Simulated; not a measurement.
# Y2P2, PBE: a self-consistent calculation at fixed positions

Program: an electronic-structure code (development build), plane waves with its own PAW datasets. The cell is strained, with displaced atoms. It was generated, and needn't be a real material.

## Input

Lengths are in Å, energies in eV and positions fractional. Keys for the starting density, mixing and convergence are left out.

```yaml
crystal:
  lattice:
    - [-2.912252, -0.064708, 2.924698]
    - [2.947295, 0.08064, 2.959742]
    - [0.145348, 5.851439, 0.015932]
  atoms:
    - { symbol: "Y", position: [0.011474, 0.995951, 0.513141] }
    - { symbol: "Y", position: [0.470691, 0.574252, 0.043901] }
    - { symbol: P, position: [0.021653, 0.947183, 0.993088] }
    - { symbol: P, position: [0.521191, 0.492813, 0.460042] }
kpoints:
  mp_grid: { grid: [4, 4, 3], shift: [0.0, 0.5, 0.5] }
magnetization:
  spin_polarized: false
scf:
  occupations: { method: gaussian, width: 0.0405 }
  lower_state_search: "off"
hamiltonian:
  pseudopotentials: { kind: paw }
  xc: pbe
basis:
  ecutwfc: 420
```

## Result

- Free energy: -9213.8316 eV per cell, -2303.4579 eV per atom (its zero depends on the PAW datasets)
- Energy extrapolated to zero smearing: -9213.8316 eV per cell
- Valence electrons: 32
- k-points at the start of the run: 24
- Spin: not polarised

Electrons near each atom are the smooth valence density's integral over a sphere (radii in Å: Y 1.40, P 1.39). The spheres may overlap, only waves up to 11 Å⁻¹ are summed, and the values aren't ionic charges.

| Atom | Electrons |
|---|---|
| Y 1 | 8.75 |
| Y 2 | 9.06 |
| P 3 | 4.65 |
| P 4 | 4.62 |

Long-wave Fourier components of the smooth valence density, as its integral over the cell times exp(-iG·r), in electrons:

| h k l | d, Å | Re | Im |
|---|---|---|---|
| 0 0 1 | 5.846 | -0.10 | -2.49 |
| 0 1 0 | 4.175 | 0.52 | 4.33 |
| 1 0 0 | 4.126 | 0.05 | -1.83 |
| 0 1 1 | 3.462 | -5.88 | 6.18 |
| 1 0 -1 | 3.422 | -6.77 | -4.13 |
| 0 1 -1 | 3.337 | -7.13 | 0.68 |
| 1 0 1 | 3.322 | -7.03 | 1.51 |
| 1 1 0 | 2.942 | 13.6 | -1.47 |
| 1 -1 0 | 2.927 | 12.3 | 1.42 |
| 0 0 2 | 2.923 | 12.5 | -2.43 |
| 1 -1 -1 | 2.671 | -1.88 | 3.59 |
| 1 1 1 | 2.633 | -0.60 | -1.73 |
| 1 1 -1 | 2.623 | 0.13 | 0.47 |
| 1 -1 1 | 2.567 | -0.39 | 1.67 |

This state isn't known to be the ground state.
